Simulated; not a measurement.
# C2H4, a composed functional: a self-consistent calculation at fixed positions

Program: an electronic-structure code (development build), plane waves with its own PAW datasets. The system is an isolated atom, molecule or cluster in a periodic box.

## Input

Lengths are in Å, energies in eV and positions fractional. Keys for the starting density, mixing and convergence are left out.

```yaml
crystal:
  lattice:
    - [11.067736, 0.0, 0.0]
    - [0.0, 11.828373, 0.0]
    - [0.0, 0.0, 10.484169]
  atoms:
    - { symbol: C, position: [0.519809819, 0.545640521, 0.519975773] }
    - { symbol: C, position: [0.481360503, 0.450013255, 0.480682933] }
    - { symbol: H, position: [0.598497006, 0.560228915, 0.576148675] }
    - { symbol: H, position: [0.472682923, 0.624316135, 0.488075821] }
    - { symbol: H, position: [0.528139191, 0.375683865, 0.515871916] }
    - { symbol: H, position: [0.401502994, 0.439600964, 0.423851325] }
kpoints:
  mp_grid: { grid: [1, 1, 1], shift: [0, 0, 0] }
magnetization:
  spin_polarized: false
scf:
  occupations: { method: gaussian, width: 0.1915 }
hamiltonian:
  pseudopotentials: { kind: paw }
  xc:
    exchange: pbe
    correlation: pbe
    exx: { coeff: 0.25, omega: 0.139 }
basis:
  ecutwfc: 420
```

## Result

- Free energy: -565.3881 eV per cell, -94.2313 eV per atom (its zero depends on the PAW datasets)
- Valence electrons: 12
- k-points at the start of the run: 1
- Spin: not polarised

Electrons near each atom are the smooth valence density's integral over a sphere (radii in Å: C 1.06, H 0.66). The spheres may overlap, only waves up to 11 Å⁻¹ are summed, and the values aren't ionic charges.

| Atom | Electrons |
|---|---|
| C 1 | 4.69 |
| C 2 | 4.72 |
| H 3 | 0.90 |
| H 4 | 0.85 |
| H 5 | 0.88 |
| H 6 | 0.89 |

Long-wave Fourier components of the smooth valence density, as its integral over the cell times exp(-iG·r), in electrons:

| h k l | d, Å | Re | Im |
|---|---|---|---|
| 0 1 0 | 11.828 | -10.6 | -0.10 |
| 1 0 0 | 11.068 | -11.1 | 0.03 |
| 0 0 1 | 10.484 | -11.2 | 0.04 |
| 1 1 0 | 8.082 | 9.38 | 0.06 |
| 1 -1 0 | 8.082 | 10.3 | -0.13 |
| 0 1 1 | 7.846 | 9.42 | 0.06 |
| 0 1 -1 | 7.846 | 10.4 | 0.13 |
| 1 0 1 | 7.611 | 9.87 | -0.06 |
| 1 0 -1 | 7.611 | 11.0 | 0.00 |
| 1 1 1 | 6.401 | -7.91 | -0.03 |
| 1 1 -1 | 6.401 | -9.70 | -0.09 |
| 1 -1 1 | 6.401 | -9.47 | 0.15 |
| 1 -1 -1 | 6.401 | -9.66 | 0.09 |
| 0 2 0 | 5.914 | 7.14 | 0.16 |

This state isn't known to be the ground state.
